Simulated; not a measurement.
# OsO2K2Cl4, r2SCAN: a self-consistent calculation at fixed positions

Program: an electronic-structure code (development build), plane waves with its own PAW datasets. The cell is strained, with displaced atoms. It was generated, and needn't be a real material.

## Input

Lengths are in Å, energies in eV and positions fractional. Keys for the starting density, mixing and convergence are left out.

```yaml
crystal:
  lattice:
    - [-3.406006, 3.507637, 4.232248]
    - [3.65058, -3.535583, 4.449953]
    - [3.47201, 3.601587, -4.254574]
  atoms:
    - { symbol: Os, position: [0.996422, 0.003867, 0.997291] }
    - { symbol: O, position: [0.207168, 0.227003, 0.9906] }
    - { symbol: O, position: [0.787387, 0.774343, 0.997068] }
    - { symbol: K, position: [0.752016, 0.235268, 0.488165] }
    - { symbol: K, position: [0.262599, 0.757844, 0.50262] }
    - { symbol: Cl, position: [0.22754, 0.22698, 0.467658] }
    - { symbol: Cl, position: [0.233282, 0.778254, 0.012111] }
    - { symbol: Cl, position: [0.747567, 0.758688, 0.543015] }
    - { symbol: Cl, position: [0.772339, 0.226756, 0.990205] }
kpoints:
  mp_grid: { grid: [4, 3, 4], shift: [0.0, 0.5, 0.0] }
magnetization:
  spin_polarized: false
scf:
  occupations: { method: fermi_dirac, width: 0.0439 }
  lower_state_search: "off"
hamiltonian:
  pseudopotentials: { kind: paw }
  xc: r2scan
basis:
  ecutwfc: 500
```

## Result

- Free energy: -19960.2763 eV per cell, -2217.8085 eV per atom (its zero depends on the PAW datasets)
- Energy extrapolated to zero smearing: -19960.2762 eV per cell
- Valence electrons: 74
- k-points at the start of the run: 26
- Spin: not polarised

Electrons near each atom are the smooth valence density's integral over a sphere (radii in Å: Os 1.40, O 0.95, K 1.40, Cl 1.28). The spheres may overlap, only waves up to 11 Å⁻¹ are summed, and the values aren't ionic charges.

| Atom | Electrons |
|---|---|
| Os 1 | 15.22 |
| O 2 | 5.49 |
| O 3 | 5.50 |
| K 4 | 7.80 |
| K 5 | 7.80 |
| Cl 6 | 6.26 |
| Cl 7 | 6.31 |
| Cl 8 | 6.30 |
| Cl 9 | 6.36 |

Long-wave Fourier components of the smooth valence density, as the integral over the cell of the density times exp(-iG·r), in electrons:

| h k l | d, Å | Re | Im |
|---|---|---|---|
| 0 1 0 | 5.656 | 18.8 | -0.27 |
| 0 1 -1 | 5.517 | 16.7 | -0.44 |
| 1 0 0 | 5.478 | 17.3 | 0.37 |
| 1 0 -1 | 5.356 | 19.3 | 0.23 |
| 0 0 1 | 5.076 | 9.87 | 0.52 |
| 1 -1 0 | 4.981 | 9.93 | 2.14 |
| 1 1 -1 | 4.336 | 9.16 | 2.03 |
| 1 -1 -1 | 3.557 | 15.0 | -1.58 |
| 1 -1 1 | 3.554 | 14.4 | 0.86 |
| 1 1 0 | 3.355 | 12.2 | -1.65 |
| 0 2 -1 | 3.344 | 11.8 | 1.09 |
| 1 1 -2 | 3.242 | 12.0 | -2.22 |
| 2 0 -1 | 3.202 | 12.0 | 0.65 |
| 0 1 1 | 3.053 | 8.49 | -0.16 |

This state isn't known to be the ground state.
